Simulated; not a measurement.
# Ni2Cl2, a composed functional: a self-consistent calculation at fixed positions

Program: an electronic-structure code (development build), plane waves with its own PAW datasets. The cell is a known structure type with other elements put in, at an estimated volume. It was generated, and needn't be a real material.

## Input

Lengths are in Å, energies in eV and positions fractional. Keys for the starting density, mixing and convergence are left out.

```yaml
crystal:
  lattice:
    - [0.0, 3.98175617, 0.0]
    - [3.98175617, 0.0, 0.0]
    - [1.99087809, 1.99087809, -4.85048762]
  atoms:
    - { symbol: Ni, position: [0.116, 0.116, 0.768] }
    - { symbol: Ni, position: [0.884, 0.884, 0.232] }
    - { symbol: Cl, position: [0.347, 0.347, 0.306] }
    - { symbol: Cl, position: [0.653, 0.653, 0.694] }
kpoints:
  mp_grid: { grid: [5, 5, 4], shift: [0.5, 0.5, 0.5] }
magnetization:
  spin_polarized: false
scf:
  occupations: { method: gaussian, width: 0.1318 }
  lower_state_search: "off"
hamiltonian:
  pseudopotentials: { kind: paw }
  xc: { exchange: slater, correlation: lda }
basis:
  ecutwfc: 420
```

## Result

- Free energy: -13632.7740 eV per cell, -3408.1935 eV per atom (its zero depends on the PAW datasets)
- Energy extrapolated to zero smearing: -13632.7443 eV per cell
- Valence electrons: 50
- k-points at the start of the run: 30
- Spin: not polarised

Electrons near each atom are the smooth valence density's integral over a sphere (radii in Å: Ni 1.38, Cl 1.28). The spheres may overlap, only waves up to 11 Å⁻¹ are summed, and the values aren't ionic charges.

| Atom | Electrons |
|---|---|
| Ni 1 | 17.24 |
| Ni 2 | 17.24 |
| Cl 3 | 6.12 |
| Cl 4 | 6.12 |

Long-wave Fourier components of the smooth valence density, as its integral over the cell times exp(-iG·r), in electrons:

| h k l | d, Å | Re | Im |
|---|---|---|---|
| 0 0 1 | 4.851 | -0.07 | 0.00 |
| 0 1 0 | 3.683 | 17.0 | 0.00 |
| 0 1 1 | 3.683 | 17.0 | 0.00 |
| 1 0 0 | 3.683 | 17.0 | 0.00 |
| 1 0 1 | 3.683 | 17.0 | 0.00 |
| 1 1 1 | 2.816 | 32.6 | 0.00 |
| 1 -1 0 | 2.816 | 32.6 | 0.00 |
| 0 1 2 | 2.510 | -9.31 | 0.00 |
| 0 1 -1 | 2.510 | -9.31 | 0.00 |
| 1 0 2 | 2.510 | -9.31 | 0.00 |
| 1 0 -1 | 2.510 | -9.31 | 0.00 |
| 1 1 0 | 2.435 | 1.11 | 0.00 |
| 1 1 2 | 2.435 | 1.11 | 0.00 |
| 1 -1 1 | 2.435 | 1.11 | 0.00 |

This state isn't known to be the ground state.
